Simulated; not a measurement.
# Cu2Br8Ni4, r2SCAN: a self-consistent calculation at fixed positions

Program: an electronic-structure code (development build), plane waves with its own PAW datasets. The cell is a stack of two films. It was generated, and needn't be a real material.

## Input

Lengths are in Å, energies in eV and positions fractional. Keys for the starting density, mixing and convergence are left out.

```yaml
crystal:
  lattice:
    - [3.81509, -0.019292, 0.000938]
    - [-0.848606, 6.198182, 0.161018]
    - [0.003403, 0.353049, 13.968751]
  atoms:
    - { symbol: Cu, position: [0.4991, 0.232249, 0.09953] }
    - { symbol: Cu, position: [0.140225, 0.355804, 0.335805] }
    - { symbol: Br, position: [0.851457, 0.984055, 0.034273] }
    - { symbol: Br, position: [0.525641, 0.098969, 0.276458] }
    - { symbol: Br, position: [0.195173, 0.528273, 0.172534] }
    - { symbol: Br, position: [0.808864, 0.595865, 0.378214] }
    - { symbol: Ni, position: [0.156903, 0.187447, 0.535344] }
    - { symbol: Ni, position: [0.506206, 0.207452, 0.784417] }
    - { symbol: Ni, position: [0.879635, 0.708481, 0.665111] }
    - { symbol: Ni, position: [0.129359, 0.653083, 0.89401] }
    - { symbol: Br, position: [0.258438, 0.420706, 0.679222] }
    - { symbol: Br, position: [0.561949, 0.382357, 0.909642] }
    - { symbol: Br, position: [0.36135, 0.901216, 0.65557] }
    - { symbol: Br, position: [0.607622, 0.890317, 0.906741] }
kpoints:
  mp_grid: { grid: [5, 3, 2], shift: [0.0, 0.5, 0.5] }
magnetization:
  spin_polarized: false
scf:
  occupations: { method: fermi_dirac, width: 0.1437 }
  lower_state_search: "off"
hamiltonian:
  pseudopotentials: { kind: paw }
  xc: r2scan
basis:
  ecutwfc: 500
```

## Result

- Free energy: -58980.7764 eV per cell, -4212.9126 eV per atom (its zero depends on the PAW datasets)
- Energy extrapolated to zero smearing: -58980.3311 eV per cell
- Valence electrons: 166
- k-points at the start of the run: 15
- Spin: not polarised

Electrons near each atom are the smooth valence density's integral over a sphere (radii in Å: Cu 1.40, Br 1.40, Ni 1.38). The spheres may overlap, only waves up to 11 Å⁻¹ are summed, and the values aren't ionic charges.

| Atom | Electrons |
|---|---|
| Cu 1 | 18.26 |
| Cu 2 | 18.51 |
| Br 3 | 6.40 |
| Br 4 | 6.10 |
| Br 5 | 6.11 |
| Br 6 | 6.14 |
| Ni 7 | 16.98 |
| Ni 8 | 17.81 |
| Ni 9 | 17.73 |
| Ni 10 | 17.50 |
| Br 11 | 6.27 |
| Br 12 | 6.41 |
| Br 13 | 6.46 |
| Br 14 | 6.59 |

Long-wave Fourier components of the smooth valence density, as its integral over the cell times exp(-iG·r), in electrons:

| h k l | d, Å | Re | Im |
|---|---|---|---|
| 0 0 1 | 13.955 | 5.30 | 20.5 |
| 0 0 2 | 6.977 | -11.8 | 1.47 |
| 0 1 0 | 6.188 | -12.5 | -31.2 |
| 0 1 1 | 5.767 | -23.7 | 11.4 |
| 0 1 -1 | 5.552 | 26.5 | -0.86 |
| 0 1 2 | 4.752 | 7.89 | -17.6 |
| 0 0 3 | 4.652 | 11.2 | 2.74 |
| 0 1 -2 | 4.516 | 14.1 | 17.9 |
| 0 1 3 | 3.813 | -38.2 | 16.9 |
| 1 0 0 | 3.777 | 0.40 | -24.1 |
| 1 0 1 | 3.653 | -33.9 | 8.59 |
| 1 0 -1 | 3.639 | -21.9 | 10.4 |
| 0 1 -3 | 3.630 | 15.3 | 25.6 |
| 0 0 4 | 3.489 | -30.9 | -15.5 |

This state isn't known to be the ground state.
